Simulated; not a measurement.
# Yb2Os4, PBE: a self-consistent calculation at fixed positions

Program: an electronic-structure code (development build), plane waves with its own PAW datasets. The cell is a known structure type with other elements put in, then strained and with its atoms displaced. It was generated, and needn't be a real material.

## Input

Lengths are in Å, energies in eV and positions fractional. Keys for the starting density, mixing and convergence are left out.

```yaml
crystal:
  lattice:
    - [0.038373, 3.678033, 3.709372]
    - [3.729036, 0.013159, 3.734586]
    - [3.713406, 3.687617, 0.028789]
  atoms:
    - { symbol: Yb, position: [0.010892, 0.972167, 0.989902] }
    - { symbol: Yb, position: [0.242906, 0.257688, 0.248018] }
    - { symbol: Os, position: [0.62165, 0.631815, 0.615077] }
    - { symbol: Os, position: [0.140594, 0.62962, 0.618776] }
    - { symbol: Os, position: [0.635144, 0.609676, 0.129233] }
    - { symbol: Os, position: [0.622252, 0.136565, 0.612563] }
kpoints:
  mp_grid: { grid: [4, 4, 4], shift: [0.0, 0.5, 0.0] }
magnetization:
  spin_polarized: false
scf:
  occupations: { method: gaussian, width: 0.0179 }
  lower_state_search: "off"
hamiltonian:
  pseudopotentials: { kind: paw }
  xc: pbe
basis:
  ecutwfc: 420
```

## Result

- Free energy: -73128.1240 eV per cell, -12188.0207 eV per atom (its zero depends on the PAW datasets)
- Energy extrapolated to zero smearing: -73128.1229 eV per cell
- Valence electrons: 112
- k-points at the start of the run: 32
- Spin: not polarised

Electrons near each atom are the smooth valence density's integral over a sphere (radii in Å: Yb 1.40, Os 1.40). The spheres may overlap, only waves up to 11 Å⁻¹ are summed, and the values aren't ionic charges.

| Atom | Electrons |
|---|---|
| Yb 1 | 22.29 |
| Yb 2 | 22.29 |
| Os 3 | 15.17 |
| Os 4 | 15.20 |
| Os 5 | 15.18 |
| Os 6 | 15.17 |

Long-wave Fourier components of the smooth valence density, as its integral over the cell times exp(-iG·r), in electrons:

| h k l | d, Å | Re | Im |
|---|---|---|---|
| 1 1 1 | 4.298 | 1.33 | 6.80 |
| 0 1 0 | 4.277 | 0.58 | -0.04 |
| 0 0 1 | 4.253 | 1.13 | -3.17 |
| 1 0 0 | 4.239 | 2.82 | -4.53 |
| 1 1 0 | 3.707 | 2.01 | 1.92 |
| 0 1 1 | 3.702 | -1.01 | 4.97 |
| 1 0 1 | 3.676 | 3.61 | -1.13 |
| 1 2 1 | 2.639 | 29.1 | 4.81 |
| 1 1 2 | 2.616 | 29.4 | 3.56 |
| 2 1 1 | 2.612 | 29.8 | 3.14 |
| 0 1 -1 | 2.609 | 29.8 | -0.35 |
| 1 0 -1 | 2.601 | 29.7 | -0.93 |
| 1 -1 0 | 2.600 | 29.2 | -3.10 |
| 2 2 1 | 2.244 | 20.3 | -19.5 |

This state isn't known to be the ground state.
